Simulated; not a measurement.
# Rh4Si4, r2SCAN: a self-consistent calculation at fixed positions

Program: an electronic-structure code (development build), plane waves with its own PAW datasets. The cell is a known structure type with other elements put in, at an estimated volume. It was generated, and needn't be a real material.

## Input

Lengths are in Å, energies in eV and positions fractional. Keys for the starting density, mixing and convergence are left out.

```yaml
crystal:
  lattice:
    - [6.059262, 0.0, 0.0]
    - [0.0, 5.531682, 0.0]
    - [0.0, 0.0, 3.340349]
  atoms:
    - { symbol: Rh, position: [0.19, 0.007, 0.25] }
    - { symbol: Rh, position: [0.81, 0.993, 0.75] }
    - { symbol: Rh, position: [0.69, 0.493, 0.75] }
    - { symbol: Rh, position: [0.31, 0.507, 0.25] }
    - { symbol: Si, position: [0.57, 0.19, 0.25] }
    - { symbol: Si, position: [0.43, 0.81, 0.75] }
    - { symbol: Si, position: [0.07, 0.31, 0.75] }
    - { symbol: Si, position: [0.93, 0.69, 0.25] }
kpoints:
  mp_grid: { grid: [3, 3, 5], shift: [0.0, 0.0, 0.5] }
magnetization:
  spin_polarized: false
scf:
  occupations: { method: fermi_dirac }
  lower_state_search: "off"
hamiltonian:
  pseudopotentials: { kind: paw }
  xc: r2scan
basis:
  ecutwfc: 500
```

## Result

- Free energy: -28223.7267 eV per cell, -3527.9658 eV per atom (its zero depends on the PAW datasets)
- Energy extrapolated to zero smearing: -28223.6728 eV per cell
- Valence electrons: 84
- k-points at the start of the run: 12
- Spin: not polarised

Electrons near each atom are the smooth valence density's integral over a sphere (radii in Å: Rh 1.40, Si 1.40). The spheres may overlap, only waves up to 11 Å⁻¹ are summed, and the values aren't ionic charges.

| Atom | Electrons |
|---|---|
| Rh 1 | 16.67 |
| Rh 2 | 16.67 |
| Rh 3 | 16.67 |
| Rh 4 | 16.67 |
| Si 5 | 3.76 |
| Si 6 | 3.76 |
| Si 7 | 3.76 |
| Si 8 | 3.76 |

Long-wave Fourier components of the smooth valence density, as its integral over the cell times exp(-iG·r), in electrons:

| h k l | d, Å | Re | Im |
|---|---|---|---|
| 1 1 0 | 4.085 | 16.7 | 0.00 |
| 1 -1 0 | 4.085 | 16.7 | 0.00 |
| 2 0 0 | 3.030 | -28.9 | 0.00 |
| 1 0 1 | 2.925 | -37.4 | 0.00 |
| 1 0 -1 | 2.925 | 37.4 | 0.00 |
| 0 2 0 | 2.766 | 37.4 | 0.00 |
| 2 1 0 | 2.657 | -2.99 | 0.00 |
| 2 -1 0 | 2.657 | 2.99 | 0.00 |
| 1 1 1 | 2.586 | 1.43 | 0.00 |
| 1 1 -1 | 2.586 | -1.43 | 0.00 |
| 1 -1 1 | 2.586 | -1.43 | 0.00 |
| 1 -1 -1 | 2.586 | 1.43 | 0.00 |
| 1 2 0 | 2.516 | -2.34 | 0.00 |
| 1 -2 0 | 2.516 | 2.34 | 0.00 |

This state isn't known to be the ground state.
